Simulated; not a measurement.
# Ru2Cr4S8, PBE: a self-consistent calculation at fixed positions

Program: an electronic-structure code (development build), plane waves with its own PAW datasets. The cell is a slab in vacuum. It was generated, and needn't be a real material.

## Input

Lengths are in Å, energies in eV and positions fractional. Keys for the starting density, mixing and convergence are left out.

```yaml
crystal:
  lattice:
    - [7.220403, 0.0, 0.0]
    - [0.032686, -10.189625, 0.0]
    - [0.0, 0.0, 14.024229]
  atoms:
    - { symbol: Ru, position: [0.617826, 0.380702, 0.194803] }
    - { symbol: Ru, position: [0.130131, 0.632537, 0.195946] }
    - { symbol: Cr, position: [0.868675, 0.016994, 0.195155] }
    - { symbol: Cr, position: [0.366665, 0.00167, 0.209888] }
    - { symbol: Cr, position: [0.127034, 0.24636, 0.066191] }
    - { symbol: Cr, position: [0.613956, 0.754974, 0.065167] }
    - { symbol: S, position: [0.388509, 0.760241, 0.198087] }
    - { symbol: S, position: [0.903966, 0.251824, 0.194387] }
    - { symbol: S, position: [0.629478, 0.998654, 0.07039] }
    - { symbol: S, position: [0.116279, 0.01514, 0.083988] }
    - { symbol: S, position: [0.868574, 0.766272, 0.196374] }
    - { symbol: S, position: [0.347472, 0.251277, 0.192978] }
    - { symbol: S, position: [0.114382, 0.493749, 0.059865] }
    - { symbol: S, position: [0.600502, 0.503921, 0.059127] }
kpoints:
  mp_grid: { grid: [3, 2, 1], shift: [0.5, 0.0, 0.0] }
magnetization:
  spin_polarized: false
scf:
  occupations: { method: gaussian, width: 0.1119 }
  lower_state_search: "off"
hamiltonian:
  pseudopotentials: { kind: paw }
  xc: pbe
basis:
  ecutwfc: 420
```

## Result

- Free energy: -32473.5515 eV per cell, -2319.5394 eV per atom (its zero depends on the PAW datasets)
- Energy extrapolated to zero smearing: -32473.4169 eV per cell
- Valence electrons: 136
- k-points at the start of the run: 4
- Spin: not polarised

Electrons near each atom are the smooth valence density's integral over a sphere (radii in Å: Ru 1.40, Cr 1.40, S 1.32). The spheres may overlap, only waves up to 11 Å⁻¹ are summed, and the values aren't ionic charges.

| Atom | Electrons |
|---|---|
| Ru 1 | 14.91 |
| Ru 2 | 14.97 |
| Cr 3 | 13.06 |
| Cr 4 | 12.87 |
| Cr 5 | 13.09 |
| Cr 6 | 12.87 |
| S 7 | 5.31 |
| S 8 | 5.26 |
| S 9 | 5.14 |
| S 10 | 5.25 |
| S 11 | 5.23 |
| S 12 | 5.26 |
| S 13 | 5.13 |
| S 14 | 5.18 |

Long-wave Fourier components of the smooth valence density, as its integral over the cell times exp(-iG·r), in electrons:

| h k l | d, Å | Re | Im |
|---|---|---|---|
| 0 0 1 | 14.024 | 72.4 | -97.8 |
| 0 1 0 | 10.190 | 6.66 | -1.27 |
| 0 1 1 | 8.243 | 0.18 | -8.34 |
| 0 1 -1 | 8.243 | 1.96 | 6.36 |
| 1 0 0 | 7.220 | -0.49 | -2.52 |
| 0 0 2 | 7.012 | -28.5 | -80.3 |
| 1 0 1 | 6.420 | -2.56 | -0.31 |
| 1 0 -1 | 6.420 | 2.40 | -0.18 |
| 1 1 0 | 5.900 | -2.60 | -6.16 |
| 1 -1 0 | 5.882 | 5.97 | 7.52 |
| 0 1 2 | 5.777 | -8.41 | -3.97 |
| 0 1 -2 | 5.777 | -5.59 | 3.99 |
| 1 1 1 | 5.439 | -6.82 | -17.4 |
| 1 1 -1 | 5.439 | -12.7 | -4.67 |

This state isn't known to be the ground state.
